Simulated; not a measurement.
# F12Bi4, PBE: a self-consistent calculation at fixed positions

Program: an electronic-structure code (development build), plane waves with its own PAW datasets. The cell is a slab in vacuum. It was generated, and needn't be a real material.

## Input

Lengths are in Å, energies in eV and positions fractional. Keys for the starting density, mixing and convergence are left out.

```yaml
crystal:
  lattice:
    - [5.461256, 0.0, 0.0]
    - [-0.136898, -7.368181, 0.0]
    - [0.0, 0.0, 15.61757]
  atoms:
    - { symbol: F, position: [0.337699, 0.745343, 0.184288] }
    - { symbol: F, position: [0.170022, 0.745744, 0.400313] }
    - { symbol: F, position: [0.86294, 0.245564, 0.343277] }
    - { symbol: F, position: [0.653134, 0.242594, 0.13706] }
    - { symbol: F, position: [0.851232, 0.927429, 0.228922] }
    - { symbol: F, position: [0.647987, 0.943455, 0.02128] }
    - { symbol: F, position: [0.391675, 0.458383, 0.290499] }
    - { symbol: F, position: [0.139714, 0.450849, 0.081056] }
    - { symbol: Bi, position: [0.991232, 0.73776, 0.146286] }
    - { symbol: Bi, position: [0.527781, 0.769469, 0.347592] }
    - { symbol: Bi, position: [0.492806, 0.26353, 0.379191] }
    - { symbol: Bi, position: [0.042806, 0.24902, 0.179303] }
    - { symbol: F, position: [0.849252, 0.575235, 0.229507] }
    - { symbol: F, position: [0.634955, 0.561476, 0.033939] }
    - { symbol: F, position: [0.366762, 0.070169, 0.290209] }
    - { symbol: F, position: [0.160555, 0.079176, 0.093221] }
kpoints:
  mp_grid: { grid: [4, 3, 1], shift: [0.5, 0.0, 0.0] }
magnetization:
  spin_polarized: true
scf:
  occupations: { method: gaussian, width: 0.2326 }
hamiltonian:
  pseudopotentials: { kind: paw }
  xc: pbe
basis:
  ecutwfc: 420
```

## Result

- Free energy: -59279.5273 eV per cell, -3704.9705 eV per atom (its zero depends on the PAW datasets)
- Energy extrapolated to zero smearing: -59279.4416 eV per cell
- Valence electrons: 144
- k-points at the start of the run: 6
- Spin: collinear
- Total spin moment of the cell: about 2.1 μB

Electrons near each atom are the smooth valence density's integral over a sphere (radii in Å: F 0.96, Bi 1.40). The spheres may overlap, only waves up to 11 Å⁻¹ are summed, and the values aren't ionic charges. The spin moments are the program's own, from other spheres that don't overlap.

| Atom | Electrons | Spin moment, μB |
|---|---|---|
| F 1 | 6.71 | 0.01 |
| F 2 | 6.64 | 0.02 |
| F 3 | 6.67 | 0.01 |
| F 4 | 6.60 | 0.04 |
| F 5 | 6.72 | 0.00 |
| F 6 | 6.38 | 0.66 |
| F 7 | 6.68 | 0.04 |
| F 8 | 6.64 | 0.01 |
| Bi 9 | 13.01 | 0.00 |
| Bi 10 | 12.48 | 0.06 |
| Bi 11 | 12.75 | 0.02 |
| Bi 12 | 12.74 | 0.00 |
| F 13 | 6.77 | 0.00 |
| F 14 | 6.40 | 0.60 |
| F 15 | 6.67 | 0.04 |
| F 16 | 6.71 | 0.00 |

Long-wave Fourier components of the smooth valence density, as its integral over the cell times exp(-iG·r), in electrons:

| h k l | d, Å | Re | Im |
|---|---|---|---|
| 0 0 1 | 15.618 | 18.4 | -105 |
| 0 0 2 | 7.809 | -27.6 | -9.88 |
| 0 1 0 | 7.368 | -1.10 | 0.98 |
| 0 1 1 | 6.664 | -1.75 | 3.52 |
| 0 1 -1 | 6.664 | -0.04 | 2.02 |
| 1 0 0 | 5.460 | -2.37 | -0.69 |
| 0 1 2 | 5.359 | 0.94 | 3.04 |
| 0 1 -2 | 5.359 | -2.39 | -0.23 |
| 0 0 3 | 5.206 | 7.83 | -20.0 |
| 1 0 1 | 5.154 | 16.1 | 3.74 |
| 1 0 -1 | 5.154 | 22.4 | 8.50 |
| 1 0 2 | 4.475 | -7.18 | -33.5 |
| 1 0 -2 | 4.475 | -7.67 | 38.2 |
| 1 -1 0 | 4.426 | -0.89 | 0.31 |

This state isn't known to be the ground state.
